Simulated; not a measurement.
# Sb4Pr2Ni2, PBE: a self-consistent calculation at fixed positions

Program: an electronic-structure code (development build), plane waves with its own PAW datasets. The cell is a known structure type with other elements put in, then strained and with its atoms displaced. It was generated, and needn't be a real material.

## Input

Lengths are in Å, energies in eV and positions fractional. Keys for the starting density, mixing and convergence are left out.

```yaml
crystal:
  lattice:
    - [4.289689, 0.00851, -0.005857]
    - [0.00851, 4.247616, 0.062498]
    - [-0.012847, 0.137093, 9.653317]
  atoms:
    - { symbol: Sb, position: [0.743211, 0.220893, 0.517809] }
    - { symbol: Sb, position: [0.258333, 0.734014, 0.510847] }
    - { symbol: Sb, position: [0.265048, 0.217806, 0.644487] }
    - { symbol: Sb, position: [0.716143, 0.766246, 0.344517] }
    - { symbol: Pr, position: [0.230838, 0.231828, 0.280961] }
    - { symbol: Pr, position: [0.739993, 0.755389, 0.756103] }
    - { symbol: Ni, position: [0.765138, 0.251487, 0.99806] }
    - { symbol: Ni, position: [0.269698, 0.721205, 0.99813] }
kpoints:
  mp_grid: { grid: [4, 4, 2], shift: [0.5, 0.5, 0.5] }
magnetization:
  spin_polarized: false
scf:
  occupations: { method: fermi_dirac, width: 0.0122 }
  lower_state_search: "off"
hamiltonian:
  pseudopotentials: { kind: paw }
  xc: pbe
basis:
  ecutwfc: 420
```

## Result

- Free energy: -51474.2540 eV per cell, -6434.2818 eV per atom (its zero depends on the PAW datasets)
- Energy extrapolated to zero smearing: -51474.2457 eV per cell
- Valence electrons: 122
- k-points at the start of the run: 16
- Spin: not polarised

Electrons near each atom are the smooth valence density's integral over a sphere (radii in Å: Sb 1.40, Pr 1.40, Ni 1.38). The spheres may overlap, only waves up to 11 Å⁻¹ are summed, and the values aren't ionic charges.

| Atom | Electrons |
|---|---|
| Sb 1 | 13.90 |
| Sb 2 | 13.88 |
| Sb 3 | 13.87 |
| Sb 4 | 13.57 |
| Pr 5 | 10.62 |
| Pr 6 | 10.59 |
| Ni 7 | 17.06 |
| Ni 8 | 17.06 |

Long-wave Fourier components of the smooth valence density, as the integral over the cell of the density times exp(-iG·r), in electrons:

| h k l | d, Å | Re | Im |
|---|---|---|---|
| 0 0 1 | 9.650 | -11.4 | 2.58 |
| 0 0 2 | 4.825 | 30.7 | 0.20 |
| 1 0 0 | 4.290 | -4.51 | -0.07 |
| 0 1 0 | 4.246 | 2.65 | 0.13 |
| 0 1 1 | 3.929 | -3.44 | 2.15 |
| 1 0 -1 | 3.924 | 0.77 | 2.96 |
| 1 0 1 | 3.916 | 3.77 | 2.14 |
| 0 1 -1 | 3.846 | -8.35 | 1.51 |
| 0 1 2 | 3.234 | -19.9 | -2.76 |
| 0 0 3 | 3.217 | 30.8 | 6.93 |
| 1 0 -2 | 3.210 | 14.0 | -1.25 |
| 1 0 2 | 3.201 | -15.1 | -2.33 |
| 0 1 -2 | 3.143 | 12.3 | -0.77 |
| 1 1 0 | 3.024 | 15.8 | -1.65 |

This state isn't known to be the ground state. Spin polarisation was switched off, and a magnetic state may lie much lower.
